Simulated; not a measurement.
# In2LiRu, r2SCAN: a self-consistent calculation at fixed positions

Program: an electronic-structure code (development build), plane waves with its own PAW datasets. The cell is strained, with displaced atoms. It was generated, and needn't be a real material.

## Input

Lengths are in Å, energies in eV and positions fractional. Keys for the starting density, mixing and convergence are left out.

```yaml
crystal:
  lattice:
    - [0.067216, 3.400337, 3.456684]
    - [3.260526, 0.231757, 3.292144]
    - [3.3781, 3.353371, 0.114182]
  atoms:
    - { symbol: In, position: [0.290965, 0.232564, 0.24252] }
    - { symbol: In, position: [0.693836, 0.789464, 0.720444] }
    - { symbol: Li, position: [0.045963, 0.949061, 0.996061] }
    - { symbol: Ru, position: [0.483288, 0.459321, 0.572251] }
kpoints:
  mp_grid: { grid: [5, 5, 5], shift: [0.0, 0.0, 0.0] }
magnetization:
  spin_polarized: false
scf:
  occupations: { method: fermi_dirac }
  lower_state_search: "off"
hamiltonian:
  pseudopotentials: { kind: paw }
  xc: r2scan
basis:
  ecutwfc: 500
```

## Result

- Free energy: -17319.3043 eV per cell, -4329.8261 eV per atom (its zero depends on the PAW datasets)
- Energy extrapolated to zero smearing: -17319.2772 eV per cell
- Valence electrons: 45
- k-points at the start of the run: 63
- Spin: not polarised

Electrons near each atom are the smooth valence density's integral over a sphere (radii in Å: In 1.40, Li 1.40, Ru 1.40). The spheres may overlap, only waves up to 11 Å⁻¹ are summed, and the values aren't ionic charges.

| Atom | Electrons |
|---|---|
| In 1 | 11.62 |
| In 2 | 11.66 |
| Li 3 | 2.88 |
| Ru 4 | 15.23 |

Long-wave Fourier components of the smooth valence density, as its integral over the cell times exp(-iG·r), in electrons:

| h k l | d, Å | Re | Im |
|---|---|---|---|
| 1 1 1 | 3.954 | -6.16 | 1.60 |
| 1 0 0 | 3.846 | -15.1 | -2.14 |
| 0 0 1 | 3.775 | -9.55 | 5.08 |
| 0 1 0 | 3.597 | -5.85 | -2.45 |
| 1 1 0 | 3.308 | -4.43 | 4.18 |
| 0 1 1 | 3.281 | -4.05 | -2.17 |
| 1 0 1 | 3.248 | -3.20 | -6.59 |
| 2 1 1 | 2.423 | 19.8 | 1.21 |
| 1 1 2 | 2.378 | 19.1 | -1.32 |
| 1 0 -1 | 2.352 | 19.1 | 2.60 |
| 1 2 1 | 2.308 | 19.9 | 2.02 |
| 1 -1 0 | 2.245 | 17.8 | -0.79 |
| 0 1 -1 | 2.225 | 17.0 | 2.90 |
| 2 1 2 | 2.040 | -9.03 | 0.92 |

This state isn't known to be the ground state.
